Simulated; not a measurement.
# BiNb3, r2SCAN: a self-consistent calculation at fixed positions

Program: an electronic-structure code (development build), plane waves with its own PAW datasets. The cell is a known structure type with other elements put in, then strained and with its atoms displaced. It was generated, and needn't be a real material.

## Input

Lengths are in Å, energies in eV and positions fractional. Keys for the starting density, mixing and convergence are left out.

```yaml
crystal:
  lattice:
    - [5.19216, -0.035824, 0.025401]
    - [-0.035824, 5.271102, -0.097943]
    - [0.025401, -0.097943, 5.215771]
  atoms:
    - { symbol: Bi, position: [0.981915, 0.006301, 0.027601] }
    - { symbol: Nb, position: [0.465731, 0.992803, 0.511963] }
    - { symbol: Nb, position: [0.991733, 0.453893, 0.470431] }
    - { symbol: Nb, position: [0.524792, 0.568079, 0.893051] }
kpoints:
  mp_grid: { grid: [4, 4, 4], shift: [0.5, 0.0, 0.5] }
magnetization:
  spin_polarized: false
scf:
  occupations: { method: fermi_dirac }
  lower_state_search: "off"
hamiltonian:
  pseudopotentials: { kind: paw }
  xc: r2scan
basis:
  ecutwfc: 500
```

## Result

- Free energy: -26093.2696 eV per cell, -6523.3174 eV per atom (its zero depends on the PAW datasets)
- Energy extrapolated to zero smearing: -26093.1558 eV per cell
- Valence electrons: 54
- k-points at the start of the run: 32
- Spin: not polarised

Electrons near each atom are the smooth valence density's integral over a sphere (radii in Å: Bi 1.40, Nb 1.40). The spheres may overlap, only waves up to 11 Å⁻¹ are summed, and the values aren't ionic charges.

| Atom | Electrons |
|---|---|
| Bi 1 | 12.69 |
| Nb 2 | 10.78 |
| Nb 3 | 10.76 |
| Nb 4 | 10.80 |

Long-wave Fourier components of the smooth valence density, as the integral over the cell of the density times exp(-iG·r), in electrons:

| h k l | d, Å | Re | Im |
|---|---|---|---|
| 0 1 0 | 5.268 | 2.96 | 1.33 |
| 0 0 1 | 5.213 | -0.61 | 3.31 |
| 1 0 0 | 5.192 | 1.86 | 1.29 |
| 0 1 -1 | 3.776 | 6.15 | 8.64 |
| 1 -1 0 | 3.723 | 1.47 | 4.28 |
| 1 0 1 | 3.696 | 2.75 | -5.42 |
| 1 1 0 | 3.673 | 0.89 | -8.73 |
| 1 0 -1 | 3.661 | 3.56 | 12.2 |
| 0 1 1 | 3.638 | 0.66 | 0.00 |
| 1 -1 1 | 3.078 | 25.6 | 5.58 |
| 1 1 -1 | 3.030 | 22.6 | -1.08 |
| 1 -1 -1 | 2.983 | 25.8 | -1.15 |
| 1 1 1 | 2.976 | 26.4 | 4.27 |
| 0 2 0 | 2.634 | 20.7 | -1.20 |

This state isn't known to be the ground state.
